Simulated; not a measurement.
# LaPb, r2SCAN: a self-consistent calculation at fixed positions

Program: an electronic-structure code (development build), plane waves with its own PAW datasets. The cell is a known structure type with other elements put in, at an estimated volume. It was generated, and needn't be a real material.

## Input

Lengths are in Å, energies in eV and positions fractional. Keys for the starting density, mixing and convergence are left out.

```yaml
crystal:
  lattice:
    - [0.0, 3.215635, 3.215635]
    - [3.215635, 0.0, 3.215635]
    - [3.215635, 3.215635, 0.0]
  atoms:
    - { symbol: La, position: [0.0, 0.0, 0.0] }
    - { symbol: Pb, position: [0.5, 0.5, 0.5] }
kpoints:
  mp_grid: { grid: [5, 5, 5], shift: [0.0, 0.0, 0.0] }
magnetization:
  spin_polarized: false
scf:
  occupations: { method: fermi_dirac }
  lower_state_search: "off"
hamiltonian:
  pseudopotentials: { kind: paw }
  xc: r2scan
basis:
  ecutwfc: 500
```

## Result

- Free energy: -18186.7774 eV per cell, -9093.3887 eV per atom (its zero depends on the PAW datasets)
- Energy extrapolated to zero smearing: -18186.7492 eV per cell
- Valence electrons: 25
- k-points at the start of the run: 10
- Spin: not polarised

Electrons near each atom are the smooth valence density's integral over a sphere (radii in Å: La 1.40, Pb 1.40). The spheres may overlap, only waves up to 11 Å⁻¹ are summed, and the values aren't ionic charges.

| Atom | Electrons |
|---|---|
| La 1 | 8.20 |
| Pb 2 | 12.27 |

Long-wave Fourier components of the smooth valence density, as its integral over the cell times exp(-iG·r), in electrons:

| h k l | d, Å | Re | Im |
|---|---|---|---|
| 0 0 1 | 3.713 | -3.76 | 0.00 |
| 0 1 0 | 3.713 | -3.76 | 0.00 |
| 1 0 0 | 3.713 | -3.76 | 0.00 |
| 1 1 1 | 3.713 | -3.76 | 0.00 |
| 0 1 1 | 3.216 | 12.4 | 0.00 |
| 1 0 1 | 3.216 | 12.4 | 0.00 |
| 1 1 0 | 3.216 | 12.4 | 0.00 |
| 0 1 -1 | 2.274 | 7.39 | 0.00 |
| 1 0 -1 | 2.274 | 7.39 | 0.00 |
| 1 1 2 | 2.274 | 7.39 | 0.00 |
| 1 -1 0 | 2.274 | 7.39 | 0.00 |
| 1 2 1 | 2.274 | 7.39 | 0.00 |
| 2 1 1 | 2.274 | 7.39 | 0.00 |
| 0 1 2 | 1.939 | -2.69 | 0.00 |

This state isn't known to be the ground state.
